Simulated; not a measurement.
# Cu4Tm3Au4, LDA: a self-consistent calculation at fixed positions

Program: an electronic-structure code (development build), plane waves with its own PAW datasets. The cell is a known structure type with other elements put in, then strained and with its atoms displaced. It was generated, and needn't be a real material.

## Input

Lengths are in Å, energies in eV and positions fractional. Keys for the starting density, mixing and convergence are left out.

```yaml
crystal:
  lattice:
    - [-0.021161, 0.040738, 4.115288]
    - [-0.125052, -6.877601, -0.06499]
    - [7.014399, 3.548615, -2.060293]
  atoms:
    - { symbol: Cu, position: [0.334297, 0.127226, 0.648243] }
    - { symbol: Cu, position: [0.671664, 0.856718, 0.331722] }
    - { symbol: Cu, position: [0.34952, 0.524456, 0.649949] }
    - { symbol: Cu, position: [0.676464, 0.492861, 0.3455] }
    - { symbol: Tm, position: [0.095674, 0.145375, 0.259391] }
    - { symbol: Tm, position: [0.912665, 0.845934, 0.726825] }
    - { symbol: Au, position: [0.489054, 0.81168, 0.990932] }
    - { symbol: Au, position: [0.483846, 0.197922, 0.017488] }
    - { symbol: Au, position: [0.212169, 0.716139, 0.434871] }
    - { symbol: Au, position: [0.760314, 0.268246, 0.57256] }
    - { symbol: Tm, position: [0.01025, 0.493148, 0.996392] }
kpoints:
  mp_grid: { grid: [5, 3, 3], shift: [0.0, 0.0, 0.0] }
magnetization:
  spin_polarized: false
scf:
  occupations: { method: fermi_dirac }
  lower_state_search: "off"
hamiltonian:
  pseudopotentials: { kind: paw }
  xc: lda
basis:
  ecutwfc: 420
```

## Result

- Free energy: -115733.7264 eV per cell, -10521.2479 eV per atom (its zero depends on the PAW datasets)
- Energy extrapolated to zero smearing: -115733.1539 eV per cell
- Valence electrons: 221
- k-points at the start of the run: 23
- Spin: not polarised

Electrons near each atom are the smooth valence density's integral over a sphere (radii in Å: Cu 1.40, Tm 1.40, Au 1.40). The spheres may overlap, only waves up to 11 Å⁻¹ are summed, and the values aren't ionic charges.

| Atom | Electrons |
|---|---|
| Cu 1 | 18.84 |
| Cu 2 | 18.76 |
| Cu 3 | 18.78 |
| Cu 4 | 18.91 |
| Tm 5 | 20.94 |
| Tm 6 | 20.99 |
| Au 7 | 18.12 |
| Au 8 | 18.07 |
| Au 9 | 18.20 |
| Au 10 | 18.11 |
| Tm 11 | 20.86 |

Long-wave Fourier components of the smooth valence density, as its integral over the cell times exp(-iG·r), in electrons:

| h k l | d, Å | Re | Im |
|---|---|---|---|
| 0 0 1 | 6.938 | -20.5 | -1.41 |
| 0 1 -1 | 6.252 | 3.58 | -2.77 |
| 0 1 0 | 6.070 | -1.91 | 2.25 |
| 1 0 -1 | 3.956 | -13.9 | -2.56 |
| 1 0 0 | 3.933 | -8.31 | -2.35 |
| 0 1 -2 | 3.905 | 8.89 | 2.03 |
| 0 1 1 | 3.773 | -0.96 | -3.01 |
| 1 -1 0 | 3.561 | 3.27 | -3.01 |
| 1 1 -1 | 3.500 | -0.24 | -7.59 |
| 0 0 2 | 3.469 | 3.73 | -6.19 |
| 0 2 -1 | 3.437 | 11.9 | 7.08 |
| 1 -1 1 | 3.181 | -6.59 | 0.98 |
| 1 1 -2 | 3.161 | -27.2 | 7.26 |
| 1 -1 -1 | 3.155 | -28.9 | 7.23 |

This state isn't known to be the ground state.
